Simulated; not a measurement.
# Si2H2AgC, a composed functional +U: a self-consistent calculation at fixed positions

Program: an electronic-structure code (development build), plane waves with its own PAW datasets. The cell is a known structure type with other elements put in, at an estimated volume. It was generated, and needn't be a real material.

## Input

Lengths are in Å, energies in eV and positions fractional. Keys for the starting density, mixing and convergence are left out.

```yaml
crystal:
  lattice:
    - [3.740699, 0.0, 0.0]
    - [0.0, 3.740699, 0.0]
    - [0.0, 0.0, 4.801861]
  atoms:
    - { symbol: Si, position: [0.5, 0.5, 0.2788] }
    - { symbol: Si, position: [0.5, 0.5, 0.7212] }
    - { symbol: H, position: [0.0, 0.5, 0.0] }
    - { symbol: H, position: [0.5, 0.0, 0.0] }
    - { symbol: Ag, position: [0.0, 0.0, 0.5] }
    - { symbol: C, position: [0.0, 0.0, 0.0] }
kpoints:
  mp_grid: { grid: [5, 5, 4], shift: [0.5, 0.5, 0.5] }
magnetization:
  spin_polarized: false
scf:
  occupations: { method: fermi_dirac }
  lower_state_search: "off"
hamiltonian:
  pseudopotentials: { kind: paw }
  xc: { exchange: b88, correlation: none }
  hubbard:
    projectors: all-electron-ortho-atomic
    sites: [{ species: Ag, l: d, u_eff: 1.93 }]
basis:
  ecutwfc: 420
```

## Result

- Free energy: -9054.1989 eV per cell, -1509.0332 eV per atom (its zero depends on the PAW datasets)
- Energy extrapolated to zero smearing: -9054.1650 eV per cell
- Valence electrons: 33
- k-points at the start of the run: 12
- Spin: not polarised

Electrons near each atom are the smooth valence density's integral over a sphere (radii in Å: Si 1.40, H 0.66, Ag 1.40, C 1.06). The spheres may overlap, only waves up to 11 Å⁻¹ are summed, and the values aren't ionic charges.

| Atom | Electrons |
|---|---|
| Si 1 | 3.31 |
| Si 2 | 3.31 |
| H 3 | 0.57 |
| H 4 | 0.57 |
| Ag 5 | 18.17 |
| C 6 | 3.26 |

Eigenvalues of the Hubbard occupation matrices (for one spin):

- Ag 5 4d: 0.94 0.96 0.98 0.98 0.99

Long-wave Fourier components of the smooth valence density, as its integral over the cell times exp(-iG·r), in electrons:

| h k l | d, Å | Re | Im |
|---|---|---|---|
| 0 0 1 | 4.802 | -12.0 | 0.00 |
| 0 1 0 | 3.741 | 13.7 | 0.00 |
| 1 0 0 | 3.741 | 13.7 | 0.00 |
| 0 1 1 | 2.951 | -9.82 | 0.00 |
| 0 1 -1 | 2.951 | -9.82 | 0.00 |
| 1 0 1 | 2.951 | -9.82 | 0.00 |
| 1 0 -1 | 2.951 | -9.82 | 0.00 |
| 1 1 0 | 2.645 | 13.6 | 0.00 |
| 1 -1 0 | 2.645 | 13.6 | 0.00 |
| 0 0 2 | 2.401 | 12.5 | 0.00 |
| 1 1 1 | 2.317 | -9.64 | 0.00 |
| 1 1 -1 | 2.317 | -9.64 | 0.00 |
| 1 -1 1 | 2.317 | -9.64 | 0.00 |
| 1 -1 -1 | 2.317 | -9.64 | 0.00 |

This state isn't known to be the ground state.
